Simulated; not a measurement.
# NdSi2, PBE: a self-consistent calculation at fixed positions

Program: an electronic-structure code (development build), plane waves with its own PAW datasets. The cell is a known structure type with other elements put in, then strained and with its atoms displaced. It was generated, and needn't be a real material.

## Input

Lengths are in Å, energies in eV and positions fractional. Keys for the starting density, mixing and convergence are left out.

```yaml
crystal:
  lattice:
    - [3.921855, -0.001717, 0.00496]
    - [-1.962414, 3.368931, 0.00067]
    - [0.005361, 0.003932, 4.195702]
  atoms:
    - { symbol: Nd, position: [0.023619, 0.994591, 0.007388], spin: 3.0 }
    - { symbol: Si, position: [0.333634, 0.636242, 0.528794], spin: 0.0 }
    - { symbol: Si, position: [0.644835, 0.306832, 0.461578], spin: 0.0 }
kpoints:
  mp_grid: { grid: [5, 5, 4], shift: [0.0, 0.5, 0.0] }
magnetization:
  spin_polarized: true
scf:
  occupations: { method: cold, width: 0.0148 }
  lower_state_search: "off"
hamiltonian:
  pseudopotentials: { kind: paw }
  xc: pbe
basis:
  ecutwfc: 420
```

## Result

- Free energy: -8604.1497 eV per cell, -2868.0499 eV per atom (its zero depends on the PAW datasets)
- Energy extrapolated to zero smearing: -8604.1497 eV per cell
- Valence electrons: 22
- k-points at the start of the run: 51
- Spin: collinear
- Total spin moment of the cell: about 3.5 μB

Electrons near each atom are the smooth valence density's integral over a sphere (radii in Å: Nd 1.40, Si 1.40). The spheres may overlap, only waves up to 11 Å⁻¹ are summed, and the values aren't ionic charges. The spin moments are the program's own, from other spheres that don't overlap.

| Atom | Electrons | Spin moment, μB |
|---|---|---|
| Nd 1 | 11.71 | 3.14 |
| Si 2 | 3.82 | 0.01 |
| Si 3 | 3.84 | 0.01 |

Long-wave Fourier components of the smooth valence density, as its integral over the cell times exp(-iG·r), in electrons:

| h k l | d, Å | Re | Im |
|---|---|---|---|
| 0 0 1 | 4.196 | 5.09 | -0.56 |
| 1 -1 0 | 3.391 | 6.19 | -1.24 |
| 1 0 0 | 3.388 | 5.80 | -1.26 |
| 0 1 0 | 3.368 | 6.02 | -0.03 |
| 1 0 1 | 2.640 | 6.41 | -0.95 |
| 1 -1 1 | 2.639 | 5.58 | -1.26 |
| 1 -1 -1 | 2.635 | 6.25 | -0.86 |
| 1 0 -1 | 2.632 | 5.91 | -0.53 |
| 0 1 1 | 2.629 | 5.83 | 0.02 |
| 0 1 -1 | 2.624 | 6.34 | 0.58 |
| 0 0 2 | 2.098 | 3.70 | -0.31 |
| 2 -1 0 | 1.961 | 2.84 | -0.98 |
| 1 -2 0 | 1.949 | 2.84 | -0.62 |
| 1 1 0 | 1.948 | 2.90 | -0.34 |

This state isn't known to be the ground state. An open f shell has many self-consistent states, and a run often ends in a higher one.
